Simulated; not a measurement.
# NiPt3, a composed functional: a self-consistent calculation at fixed positions

Program: an electronic-structure code (development build), plane waves with its own PAW datasets. The cell is a known structure type with other elements put in, then strained and with its atoms displaced. It was generated, and needn't be a real material.

## Input

Lengths are in Å, energies in eV and positions fractional. Keys for the starting density, mixing and convergence are left out.

```yaml
crystal:
  lattice:
    - [3.818957, 0.009848, -0.007472]
    - [0.009848, 3.818964, -0.001638]
    - [-0.007472, -0.001638, 3.822469]
  atoms:
    - { symbol: Ni, position: [0.995037, 0.004021, 0.967553] }
    - { symbol: Pt, position: [0.974348, 0.50685, 0.511134] }
    - { symbol: Pt, position: [0.485105, 0.976926, 0.497108] }
    - { symbol: Pt, position: [0.495795, 0.498885, 0.998457] }
kpoints:
  mp_grid: { grid: [5, 5, 5], shift: [0.5, 0.0, 0.5] }
magnetization:
  spin_polarized: false
scf:
  occupations: { method: fermi_dirac }
  lower_state_search: "off"
hamiltonian:
  pseudopotentials: { kind: paw }
  xc: { exchange: r2scan, correlation: pbe }
basis:
  ecutwfc: 500
```

## Result

- Free energy: -43449.5720 eV per cell, -10862.3930 eV per atom (its zero depends on the PAW datasets)
- Energy extrapolated to zero smearing: -43449.4705 eV per cell
- Valence electrons: 72
- k-points at the start of the run: 63
- Spin: not polarised

Electrons near each atom are the smooth valence density's integral over a sphere (radii in Å: Ni 1.38, Pt 1.40). The spheres may overlap, only waves up to 11 Å⁻¹ are summed, and the values aren't ionic charges.

| Atom | Electrons |
|---|---|
| Ni 1 | 17.75 |
| Pt 2 | 17.25 |
| Pt 3 | 17.25 |
| Pt 4 | 17.25 |

Long-wave Fourier components of the smooth valence density, as its integral over the cell times exp(-iG·r), in electrons:

| h k l | d, Å | Re | Im |
|---|---|---|---|
| 0 0 1 | 3.822 | 1.71 | 3.85 |
| 0 1 0 | 3.819 | 1.86 | 1.97 |
| 1 0 0 | 3.819 | 1.87 | 1.00 |
| 1 1 0 | 2.707 | 3.46 | -3.08 |
| 1 0 -1 | 2.707 | 3.16 | -3.90 |
| 0 1 -1 | 2.703 | 2.86 | -3.89 |
| 0 1 1 | 2.700 | 2.99 | -0.56 |
| 1 0 1 | 2.696 | 2.76 | 2.86 |
| 1 -1 0 | 2.693 | 3.33 | -0.56 |
| 1 1 -1 | 2.213 | 33.4 | 0.99 |
| 1 1 1 | 2.206 | 33.3 | 4.94 |
| 1 -1 -1 | 2.204 | 33.3 | -0.09 |
| 1 -1 1 | 2.200 | 33.2 | 3.88 |
| 0 0 2 | 1.911 | 26.9 | 3.53 |

This state isn't known to be the ground state.
